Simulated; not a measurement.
# O6Zr4K2B2, r2SCAN: a self-consistent calculation at fixed positions

Program: an electronic-structure code (development build), plane waves with its own PAW datasets. The cell is a known structure type with other elements put in, at an estimated volume. It was generated, and needn't be a real material.

## Input

Lengths are in Å, energies in eV and positions fractional. Keys for the starting density, mixing and convergence are left out.

```yaml
crystal:
  lattice:
    - [5.892803, 0.0, 0.0]
    - [0.0, 5.466382, 0.0]
    - [0.0, 0.0, 5.433205]
  atoms:
    - { symbol: O, position: [0.25, 0.75, 0.0428] }
    - { symbol: O, position: [0.75, 0.25, 0.9572] }
    - { symbol: Zr, position: [0.48, 0.75, 0.371] }
    - { symbol: Zr, position: [0.02, 0.75, 0.371] }
    - { symbol: Zr, position: [0.98, 0.25, 0.629] }
    - { symbol: Zr, position: [0.52, 0.25, 0.629] }
    - { symbol: O, position: [0.25, 0.9623, 0.652] }
    - { symbol: O, position: [0.25, 0.5377, 0.652] }
    - { symbol: O, position: [0.75, 0.0377, 0.348] }
    - { symbol: O, position: [0.75, 0.4623, 0.348] }
    - { symbol: K, position: [0.75, 0.75, 0.9177] }
    - { symbol: K, position: [0.25, 0.25, 0.0823] }
    - { symbol: B, position: [0.25, 0.75, 0.7948] }
    - { symbol: B, position: [0.75, 0.25, 0.2052] }
kpoints:
  mp_grid: { grid: [3, 4, 4], shift: [0.0, 0.0, 0.0] }
magnetization:
  spin_polarized: false
scf:
  occupations: { method: tetrahedron }
  lower_state_search: "off"
hamiltonian:
  pseudopotentials: { kind: paw }
  xc: r2scan
basis:
  ecutwfc: 500
```

## Result

- Free energy: -23590.3350 eV per cell, -1685.0239 eV per atom (its zero depends on the PAW datasets)
- Valence electrons: 108
- k-points at the start of the run: 18
- Spin: not polarised

Electrons near each atom are the smooth valence density's integral over a sphere (radii in Å: O 0.95, Zr 1.40, K 1.40, B 1.15). The spheres may overlap, only waves up to 11 Å⁻¹ are summed, and the values aren't ionic charges.

| Atom | Electrons |
|---|---|
| O 1 | 5.96 |
| O 2 | 5.96 |
| Zr 3 | 10.45 |
| Zr 4 | 10.45 |
| Zr 5 | 10.45 |
| Zr 6 | 10.45 |
| O 7 | 5.97 |
| O 8 | 5.97 |
| O 9 | 5.97 |
| O 10 | 5.97 |
| K 11 | 8.10 |
| K 12 | 8.10 |
| B 13 | 5.42 |
| B 14 | 5.42 |

Long-wave Fourier components of the smooth valence density, as its integral over the cell times exp(-iG·r), in electrons:

| h k l | d, Å | Re | Im |
|---|---|---|---|
| 0 0 1 | 5.433 | -14.4 | 0.00 |
| 1 1 0 | 4.008 | 9.97 | 0.00 |
| 1 -1 0 | 4.008 | -9.97 | 0.00 |
| 1 0 1 | 3.994 | 7.94 | 0.00 |
| 1 0 -1 | 3.994 | -7.94 | 0.00 |
| 0 1 1 | 3.853 | 11.5 | 0.00 |
| 0 1 -1 | 3.853 | -11.5 | 0.00 |
| 1 1 1 | 3.225 | -4.23 | 0.00 |
| 1 1 -1 | 3.225 | -4.23 | 0.00 |
| 1 -1 1 | 3.225 | 4.23 | 0.00 |
| 1 -1 -1 | 3.225 | 4.23 | 0.00 |
| 2 0 0 | 2.946 | -16.1 | 0.00 |
| 0 2 0 | 2.733 | -26.3 | 0.00 |
| 0 0 2 | 2.717 | 3.53 | 0.00 |

This state isn't known to be the ground state.
